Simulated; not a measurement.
# Ru2Na2O4, r2SCAN with spin-orbit coupling: a self-consistent calculation at fixed positions

Program: an electronic-structure code (development build), plane waves with its own PAW datasets. The cell matches entry 4343904 of the Crystallography Open Database, at 1.004 times its volume per atom.

## Input

Lengths are in Å, energies in eV and positions fractional. Keys for the starting density, mixing and convergence are left out.

```yaml
crystal:
  lattice:
    - [1.511034, 2.617186, 0.0]
    - [-1.511034, 2.617186, 0.0]
    - [0.0, -3.489574, 11.00862]
  atoms:
    - { symbol: Ru, position: [0.5, 0.5, 0.25], spin: 2, spin_axis: [0.0, -0.30217, 0.95325] }
    - { symbol: Ru, position: [0.5, 0.5, 0.75], spin: 2, spin_axis: [0.0, -0.30217, 0.95325] }
    - { symbol: Na, position: [0.0, 0.0, 0.0] }
    - { symbol: Na, position: [0.0, 0.0, 0.5] }
    - { symbol: O, position: [0.235, 0.235, 0.3525] }
    - { symbol: O, position: [0.235, 0.235, 0.8525] }
    - { symbol: O, position: [0.765, 0.765, 0.1475] }
    - { symbol: O, position: [0.765, 0.765, 0.6475] }
kpoints:
  mp_grid: { grid: [7, 7, 2], shift: [0.0, 0.0, 0.5] }
magnetization:
  noncollinear: true
  spin_orbit: true
scf:
  occupations: { method: gaussian, width: 0.0518 }
hamiltonian:
  pseudopotentials: { kind: paw_fr }
  xc: r2scan
basis:
  ecutwfc: 500
```

## Result

- Free energy: -17019.7036 eV per cell, -2127.4629 eV per atom (its zero depends on the PAW datasets)
- Energy extrapolated to zero smearing: -17019.7010 eV per cell
- Valence electrons: 74
- k-points at the start of the run: 28
- Spin: spinor wavefunctions
- Total spin moment of the cell: about (0.0, -0.6, 1.9) μB

Electrons near each atom are the smooth valence density's integral over a sphere (radii in Å: Ru 1.40, Na 1.40, O 0.95). The spheres may overlap, only waves up to 11 Å⁻¹ are summed, and the values aren't ionic charges. The spin moments are the program's own, under a smooth weight round each atom that overlaps its neighbours', so an atom can show some of a neighbour's spin and they needn't add up to the total.

| Atom | Electrons | Spin moment (x, y, z), μB |
|---|---|---|
| Ru 1 | 15.43 | 0.00, -0.22, 0.71 |
| Ru 2 | 15.43 | 0.00, -0.22, 0.71 |
| Na 3 | 8.48 | 0.00, 0.00, 0.00 |
| Na 4 | 8.48 | 0.00, 0.00, 0.00 |
| O 5 | 5.74 | 0.00, -0.05, 0.15 |
| O 6 | 5.74 | 0.00, -0.05, 0.15 |
| O 7 | 5.74 | 0.00, -0.05, 0.15 |
| O 8 | 5.74 | 0.00, -0.05, 0.15 |

Long-wave Fourier components of the smooth valence density, as its integral over the cell times exp(-iG·r), in electrons:

| h k l | d, Å | Re | Im |
|---|---|---|---|
| 0 0 2 | 5.504 | -17.2 | 0.00 |
| 0 0 4 | 2.752 | 16.1 | 0.00 |
| 0 1 0 | 2.585 | -2.54 | 0.00 |
| 1 0 0 | 2.585 | -2.54 | 0.00 |
| 1 1 -2 | 2.585 | -2.54 | 0.00 |
| 0 1 -2 | 2.495 | 12.8 | 0.00 |
| 1 0 -2 | 2.495 | 12.8 | 0.00 |
| 1 1 0 | 2.495 | 12.8 | 0.00 |
| 0 1 2 | 2.210 | 37.8 | 0.00 |
| 1 0 2 | 2.210 | 37.8 | 0.00 |
| 1 1 -4 | 2.210 | 37.8 | 0.00 |
| 1 1 2 | 2.051 | 4.18 | 0.00 |
| 0 1 -4 | 2.051 | 4.19 | 0.00 |
| 1 0 -4 | 2.051 | 4.19 | 0.00 |

This state isn't known to be the ground state.
